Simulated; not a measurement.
# Tm2F6Ge, PBE: a self-consistent calculation at fixed positions

Program: an electronic-structure code (development build), plane waves with its own PAW datasets. The cell is a known structure type with other elements put in, then strained and with its atoms displaced. It was generated, and needn't be a real material.

## Input

Lengths are in Å, energies in eV and positions fractional. Keys for the starting density, mixing and convergence are left out.

```yaml
crystal:
  lattice:
    - [5.359012, -0.004721, 0.002116]
    - [-2.683595, 4.667824, -0.019268]
    - [0.001741, -0.017306, 4.403268]
  atoms:
    - { symbol: Tm, position: [0.332878, 0.665007, 0.685224] }
    - { symbol: Tm, position: [0.667781, 0.332072, 0.308543] }
    - { symbol: F, position: [0.148937, 0.855317, 0.217612] }
    - { symbol: F, position: [0.147967, 0.298933, 0.21268] }
    - { symbol: F, position: [0.709754, 0.856139, 0.214364] }
    - { symbol: F, position: [0.855688, 0.147915, 0.793425] }
    - { symbol: F, position: [0.283812, 0.142289, 0.789202] }
    - { symbol: F, position: [0.85025, 0.709882, 0.791091] }
    - { symbol: Ge, position: [0.991184, 0.997306, 0.006618] }
kpoints:
  mp_grid: { grid: [4, 4, 4], shift: [0.0, 0.0, 0.5] }
magnetization:
  spin_polarized: false
scf:
  occupations: { method: fermi_dirac }
  lower_state_search: "off"
hamiltonian:
  pseudopotentials: { kind: paw }
  xc: pbe
basis:
  ecutwfc: 420
```

## Result

- Free energy: -34966.9798 eV per cell, -3885.2200 eV per atom (its zero depends on the PAW datasets)
- Energy extrapolated to zero smearing: -34966.7073 eV per cell
- Valence electrons: 102
- k-points at the start of the run: 32
- Spin: not polarised

Electrons near each atom are the smooth valence density's integral over a sphere (radii in Å: Tm 1.40, F 0.96, Ge 1.40). The spheres may overlap, only waves up to 11 Å⁻¹ are summed, and the values aren't ionic charges.

| Atom | Electrons |
|---|---|
| Tm 1 | 20.95 |
| Tm 2 | 20.96 |
| F 3 | 6.88 |
| F 4 | 6.89 |
| F 5 | 6.95 |
| F 6 | 6.92 |
| F 7 | 6.89 |
| F 8 | 6.91 |
| Ge 9 | 19.03 |

Long-wave Fourier components of the smooth valence density, as its integral over the cell times exp(-iG·r), in electrons:

| h k l | d, Å | Re | Im |
|---|---|---|---|
| 0 1 0 | 4.665 | 4.21 | 0.06 |
| 1 -1 0 | 4.651 | 4.22 | 1.02 |
| 1 0 0 | 4.644 | 4.59 | 0.53 |
| 0 0 1 | 4.403 | 5.78 | -0.89 |
| 0 1 -1 | 3.215 | 38.4 | -0.22 |
| 1 -1 1 | 3.205 | -1.05 | 0.51 |
| 1 0 -1 | 3.200 | -1.14 | 1.43 |
| 1 -1 -1 | 3.190 | 38.3 | -0.44 |
| 1 0 1 | 3.190 | 38.3 | 1.18 |
| 0 1 1 | 3.190 | -1.14 | -0.90 |
| 1 -2 0 | 2.692 | 30.1 | -0.95 |
| 1 1 0 | 2.688 | 30.2 | 0.58 |
| 2 -1 0 | 2.679 | 30.2 | 0.68 |
| 0 2 0 | 2.333 | -17.5 | 0.49 |

This state isn't known to be the ground state.
